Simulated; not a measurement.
# AlAg2Tm, r2SCAN: a self-consistent calculation at fixed positions

Program: an electronic-structure code (development build), plane waves with its own PAW datasets. The cell is a known structure type with other elements put in, then strained and with its atoms displaced. It was generated, and needn't be a real material.

## Input

Lengths are in Å, energies in eV and positions fractional. Keys for the starting density, mixing and convergence are left out.

```yaml
crystal:
  lattice:
    - [-0.057673, 3.253279, 3.202116]
    - [3.047, -0.031641, 3.176085]
    - [3.060734, 3.240981, -0.045375]
  atoms:
    - { symbol: Al, position: [0.024763, 0.003622, 0.996587] }
    - { symbol: Ag, position: [0.276385, 0.252395, 0.233593] }
    - { symbol: Ag, position: [0.738585, 0.759523, 0.760862] }
    - { symbol: Tm, position: [0.508763, 0.493043, 0.494161], spin: -4.0 }
kpoints:
  mp_grid: { grid: [5, 5, 5], shift: [0.5, 0.0, 0.5] }
magnetization:
  spin_polarized: true
scf:
  occupations: { method: fermi_dirac, width: 0.0202 }
  lower_state_search: "off"
hamiltonian:
  pseudopotentials: { kind: paw }
  xc: r2scan
basis:
  ecutwfc: 500
```

## Result

- Free energy: -28671.3534 eV per cell, -7167.8384 eV per atom (its zero depends on the PAW datasets)
- Valence electrons: 64
- Spin: collinear
- Total spin moment of the cell: about -1.8 μB

Electrons near each atom are the smooth valence density's integral over a sphere (radii in Å: Al 1.40, Ag 1.40, Tm 1.40). The spheres may overlap, only waves up to 11 Å⁻¹ are summed, and the values aren't ionic charges. The spin moments are the program's own, from other spheres that don't overlap.

| Atom | Electrons | Spin moment, μB |
|---|---|---|
| Al 1 | 2.29 | -0.01 |
| Ag 2 | 18.44 | -0.01 |
| Ag 3 | 18.44 | -0.01 |
| Tm 4 | 21.11 | -1.72 |

Long-wave Fourier components of the smooth valence density, as its integral over the cell times exp(-iG·r), in electrons:

| h k l | d, Å | Re | Im |
|---|---|---|---|
| 1 0 0 | 3.714 | -19.9 | 0.96 |
| 0 0 1 | 3.694 | -14.0 | -0.58 |
| 0 1 0 | 3.671 | -15.7 | -0.81 |
| 1 1 1 | 3.623 | -16.0 | -0.62 |
| 1 0 1 | 3.263 | -9.56 | 0.39 |
| 1 1 0 | 3.211 | -9.30 | 1.91 |
| 0 1 1 | 3.082 | -9.17 | 1.79 |
| 0 1 -1 | 2.296 | 32.6 | -0.99 |
| 2 1 1 | 2.281 | 32.2 | -2.59 |
| 1 -1 0 | 2.256 | 31.9 | -1.44 |
| 1 0 -1 | 2.249 | 31.5 | -2.37 |
| 1 1 2 | 2.225 | 31.5 | -0.15 |
| 1 2 1 | 2.199 | 31.1 | -1.09 |
| 2 0 1 | 1.963 | -9.02 | 0.68 |

This state isn't known to be the ground state. An open f shell has many self-consistent states, and a run often ends in a higher one.
